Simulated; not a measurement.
# Li2S2O6F2P4H12, r2SCAN: a self-consistent calculation at fixed positions

Program: an electronic-structure code (development build), plane waves with its own PAW datasets. The cell is a stack of two films. It was generated, and needn't be a real material.

## Input

Lengths are in Å, energies in eV and positions fractional. Keys for the starting density, mixing and convergence are left out.

```yaml
crystal:
  lattice:
    - [6.087144, -0.059981, 0.162553]
    - [0.259434, 6.850769, -0.110721]
    - [0.283179, -0.180616, 10.429534]
  atoms:
    - { symbol: Li, position: [0.132124, 0.024045, 0.207736] }
    - { symbol: Li, position: [0.761877, 0.243862, 0.064286] }
    - { symbol: S, position: [0.216422, 0.613361, 0.296668] }
    - { symbol: S, position: [0.628306, 0.084154, 0.344627] }
    - { symbol: O, position: [0.450595, 0.594349, 0.347156] }
    - { symbol: O, position: [0.746528, 0.497092, 0.045846] }
    - { symbol: O, position: [0.392027, 0.109664, 0.297198] }
    - { symbol: O, position: [0.146777, 0.776078, 0.229549] }
    - { symbol: F, position: [0.215155, 0.471002, 0.190027] }
    - { symbol: F, position: [0.678928, 0.797283, 0.082393] }
    - { symbol: O, position: [0.090814, 0.131497, 0.02539] }
    - { symbol: O, position: [0.800309, 0.13692, 0.249594] }
    - { symbol: P, position: [0.783406, 0.402569, 0.675763] }
    - { symbol: P, position: [0.783436, 0.901566, 0.963272] }
    - { symbol: P, position: [0.287683, 0.90018, 0.676917] }
    - { symbol: P, position: [0.28635, 0.402167, 0.964572] }
    - { symbol: H, position: [0.717627, 0.651466, 0.531853] }
    - { symbol: H, position: [0.53584, 0.836293, 0.818301] }
    - { symbol: H, position: [0.350013, 0.651535, 0.531884] }
    - { symbol: H, position: [0.537435, 0.467909, 0.820266] }
    - { symbol: H, position: [0.534584, 0.334732, 0.819707] }
    - { symbol: H, position: [0.035154, 0.150643, 0.924379] }
    - { symbol: H, position: [0.535236, 0.966417, 0.820325] }
    - { symbol: H, position: [0.034676, 0.154847, 0.714257] }
    - { symbol: H, position: [0.854305, 0.652106, 0.53124] }
    - { symbol: H, position: [0.037095, 0.151709, 0.637834] }
    - { symbol: H, position: [0.2161, 0.651221, 0.532967] }
    - { symbol: H, position: [0.037752, 0.151009, 0.426232] }
kpoints:
  mp_grid: { grid: [3, 3, 2], shift: [0.5, 0.0, 0.5] }
magnetization:
  spin_polarized: false
scf:
  occupations: { method: fermi_dirac, width: 0.08 }
  lower_state_search: "off"
hamiltonian:
  pseudopotentials: { kind: paw }
  xc: r2scan
basis:
  ecutwfc: 500
```

## Result

- Free energy: -10453.7805 eV per cell, -373.3493 eV per atom (its zero depends on the PAW datasets)
- Energy extrapolated to zero smearing: -10453.6279 eV per cell
- Valence electrons: 100
- k-points at the start of the run: 9
- Spin: not polarised

Electrons near each atom are the smooth valence density's integral over a sphere (radii in Å: Li 1.40, S 1.32, O 0.95, F 0.96, P 1.39, H 0.66). The spheres may overlap, only waves up to 11 Å⁻¹ are summed, and the values aren't ionic charges.

| Atom | Electrons |
|---|---|
| Li 1 | 3.63 |
| Li 2 | 3.54 |
| S 3 | 9.18 |
| S 4 | 7.07 |
| O 5 | 5.78 |
| O 6 | 5.36 |
| O 7 | 5.75 |
| O 8 | 6.09 |
| F 9 | 6.97 |
| F 10 | 6.79 |
| O 11 | 5.59 |
| O 12 | 5.89 |
| P 13 | 3.81 |
| P 14 | 5.24 |
| P 15 | 3.80 |
| P 16 | 3.74 |
| H 17 | 0.70 |
| H 18 | 0.64 |
| H 19 | 0.70 |
| H 20 | 0.63 |
| H 21 | 0.63 |
| H 22 | 0.73 |
| H 23 | 0.65 |
| H 24 | 0.73 |
| H 25 | 0.70 |
| H 26 | 0.70 |
| H 27 | 0.72 |
| H 28 | 0.48 |

Long-wave Fourier components of the smooth valence density, as its integral over the cell times exp(-iG·r), in electrons:

| h k l | d, Å | Re | Im |
|---|---|---|---|
| 0 0 1 | 10.414 | 16.0 | -32.1 |
| 0 1 0 | 6.850 | 0.67 | -0.32 |
| 1 0 0 | 6.078 | -1.80 | -2.75 |
| 0 1 -1 | 5.814 | -1.86 | -2.58 |
| 0 1 1 | 5.636 | 2.01 | -3.73 |
| 1 0 1 | 5.380 | -1.21 | 9.52 |
| 0 0 2 | 5.207 | -11.1 | -5.54 |
| 1 0 -1 | 5.128 | 15.1 | 7.10 |
| 1 1 0 | 4.614 | 7.61 | -0.51 |
| 1 -1 0 | 4.481 | 0.12 | 9.85 |
| 1 1 1 | 4.248 | 7.67 | -7.73 |
| 0 1 -2 | 4.215 | -6.81 | -3.01 |
| 1 -1 1 | 4.214 | 22.2 | 8.52 |
| 1 1 -1 | 4.189 | -20.9 | 1.42 |

This state isn't known to be the ground state.
